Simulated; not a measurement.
# BTmRh3, PBE: a self-consistent calculation at fixed positions

Program: an electronic-structure code (development build), plane waves with its own PAW datasets. The cell is a known structure type with other elements put in, then strained and with its atoms displaced. It was generated, and needn't be a real material.

## Input

Lengths are in Å, energies in eV and positions fractional. Keys for the starting density, mixing and convergence are left out.

```yaml
crystal:
  lattice:
    - [4.15084, -0.031432, 0.013665]
    - [-0.031432, 4.120651, 0.016125]
    - [0.013665, 0.016125, 4.228082]
  atoms:
    - { symbol: B, position: [0.493922, 0.509478, 0.488931] }
    - { symbol: Tm, position: [0.998975, 0.988508, 0.992395] }
    - { symbol: Rh, position: [0.00504, 0.494442, 0.494528] }
    - { symbol: Rh, position: [0.504256, 0.013083, 0.512836] }
    - { symbol: Rh, position: [0.516352, 0.491674, 0.976567] }
kpoints:
  mp_grid: { grid: [4, 5, 4], shift: [0.5, 0.0, 0.0] }
magnetization:
  spin_polarized: false
scf:
  occupations: { method: fermi_dirac }
  lower_state_search: "off"
hamiltonian:
  pseudopotentials: { kind: paw }
  xc: pbe
basis:
  ecutwfc: 420
```

## Result

- Free energy: -32278.8620 eV per cell, -6455.7724 eV per atom (its zero depends on the PAW datasets)
- Energy extrapolated to zero smearing: -32278.5739 eV per cell
- Valence electrons: 77
- k-points at the start of the run: 40
- Spin: not polarised

Electrons near each atom are the smooth valence density's integral over a sphere (radii in Å: B 1.15, Tm 1.40, Rh 1.40). The spheres may overlap, only waves up to 11 Å⁻¹ are summed, and the values aren't ionic charges.

| Atom | Electrons |
|---|---|
| B 1 | 3.51 |
| Tm 2 | 21.02 |
| Rh 3 | 16.48 |
| Rh 4 | 16.51 |
| Rh 5 | 16.45 |

Long-wave Fourier components of the smooth valence density, as its integral over the cell times exp(-iG·r), in electrons:

| h k l | d, Å | Re | Im |
|---|---|---|---|
| 0 0 1 | 4.228 | 3.09 | 3.33 |
| 1 0 0 | 4.150 | 3.30 | 1.33 |
| 0 1 0 | 4.120 | 3.17 | -0.79 |
| 1 0 1 | 2.972 | 6.26 | -0.64 |
| 0 1 1 | 2.962 | 6.55 | 2.23 |
| 1 0 -1 | 2.952 | 6.65 | 3.22 |
| 1 -1 0 | 2.947 | 6.20 | -2.40 |
| 0 1 -1 | 2.939 | 6.34 | 1.24 |
| 1 1 0 | 2.902 | 6.29 | 1.77 |
| 1 -1 -1 | 2.418 | 37.9 | -3.84 |
| 1 -1 1 | 2.416 | 38.5 | -0.94 |
| 1 1 1 | 2.404 | 38.0 | 1.19 |
| 1 1 -1 | 2.381 | 37.7 | -1.70 |
| 0 0 2 | 2.114 | 34.0 | 2.71 |

This state isn't known to be the ground state.
